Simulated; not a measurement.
# O12Ge4Cu4, PBE: a self-consistent calculation at fixed positions

Program: an electronic-structure code (development build), plane waves with its own PAW datasets. The cell matches entry 1539510 of the Crystallography Open Database, at 1.001 times its volume per atom.

## Input

Lengths are in Å, energies in eV and positions fractional. Keys for the starting density, mixing and convergence are left out.

```yaml
crystal:
  lattice:
    - [4.81105867, 0.0, 2.94164731]
    - [0.0, 8.47186423, 0.0]
    - [4.81105867, 0.0, -2.94164731]
  atoms:
    - { symbol: O, position: [0.435, 0.25, 0.435] }
    - { symbol: O, position: [0.935, 0.25, 0.935] }
    - { symbol: O, position: [0.065, 0.75, 0.065] }
    - { symbol: O, position: [0.565, 0.75, 0.565] }
    - { symbol: O, position: [0.39065, 0.0838, 0.89065] }
    - { symbol: O, position: [0.89065, 0.0838, 0.39065] }
    - { symbol: O, position: [0.10935, 0.9162, 0.60935] }
    - { symbol: O, position: [0.60935, 0.9162, 0.10935] }
    - { symbol: O, position: [0.39065, 0.4162, 0.89065] }
    - { symbol: O, position: [0.89065, 0.4162, 0.39065] }
    - { symbol: O, position: [0.10935, 0.5838, 0.60935] }
    - { symbol: O, position: [0.60935, 0.5838, 0.10935] }
    - { symbol: Ge, position: [0.28715, 0.25, 0.78715] }
    - { symbol: Ge, position: [0.78715, 0.25, 0.28715] }
    - { symbol: Ge, position: [0.21285, 0.75, 0.71285] }
    - { symbol: Ge, position: [0.71285, 0.75, 0.21285] }
    - { symbol: Cu, position: [0.25, 0.0, 0.25], spin: 1.0 }
    - { symbol: Cu, position: [0.75, 0.0, 0.75], spin: 1.0 }
    - { symbol: Cu, position: [0.25, 0.5, 0.25], spin: 1.0 }
    - { symbol: Cu, position: [0.75, 0.5, 0.75], spin: 1.0 }
kpoints:
  mp_grid: { grid: [4, 2, 4], shift: [0.0, 0.0, 0.0] }
magnetization:
  spin_polarized: true
scf:
  occupations: { method: fermi_dirac }
hamiltonian:
  pseudopotentials: { kind: paw }
  xc: pbe
basis:
  ecutwfc: 420
```

## Result

- Free energy: -50482.8751 eV per cell, -2524.1438 eV per atom (its zero depends on the PAW datasets)
- Energy extrapolated to zero smearing: -50482.8664 eV per cell
- Valence electrons: 204
- k-points at the start of the run: 20 (the crystal's symmetry wasn't imposed)
- Spin: collinear

Electrons near each atom are the smooth valence density's integral over a sphere (radii in Å: O 0.95, Ge 1.40, Cu 1.40). The spheres may overlap, only waves up to 11 Å⁻¹ are summed, and the values aren't ionic charges. The spin moments are the program's own, from other spheres that don't overlap.

| Atom | Electrons | Spin moment, μB |
|---|---|---|
| O 1 | 5.79 | 0.00 |
| O 2 | 5.79 | 0.00 |
| O 3 | 5.79 | 0.00 |
| O 4 | 5.79 | 0.00 |
| O 5 | 5.78 | 0.00 |
| O 6 | 5.78 | 0.00 |
| O 7 | 5.78 | 0.00 |
| O 8 | 5.78 | 0.00 |
| O 9 | 5.78 | 0.00 |
| O 10 | 5.78 | 0.00 |
| O 11 | 5.78 | 0.00 |
| O 12 | 5.78 | 0.00 |
| Ge 13 | 15.08 | 0.00 |
| Ge 14 | 15.08 | 0.00 |
| Ge 15 | 15.08 | 0.00 |
| Ge 16 | 15.08 | 0.00 |
| Cu 17 | 18.97 | 0.59 |
| Cu 18 | 18.97 | -0.59 |
| Cu 19 | 18.97 | -0.59 |
| Cu 20 | 18.97 | 0.59 |

Long-wave Fourier components of the smooth valence density, as its integral over the cell times exp(-iG·r), in electrons:

| h k l | d, Å | Re | Im |
|---|---|---|---|
| 1 0 1 | 4.811 | -19.5 | 0.00 |
| 0 2 0 | 4.236 | 20.8 | 0.00 |
| 1 1 1 | 4.184 | -25.2 | 0.00 |
| 1 -1 1 | 4.184 | 25.2 | 0.00 |
| 1 2 1 | 3.179 | -110 | 0.00 |
| 1 -2 1 | 3.179 | -110 | 0.00 |
| 1 0 -1 | 2.942 | 2.12 | 0.00 |
| 0 0 2 | 2.510 | -66.6 | 0.00 |
| 2 0 0 | 2.510 | -66.6 | 0.00 |
| 1 3 1 | 2.435 | -25.6 | 0.00 |
| 1 -3 1 | 2.435 | 25.6 | 0.00 |
| 1 2 -1 | 2.416 | 55.2 | 0.00 |
| 1 -2 -1 | 2.416 | 55.2 | 0.00 |
| 0 1 2 | 2.406 | 41.3 | 0.00 |

This state isn't known to be the ground state.
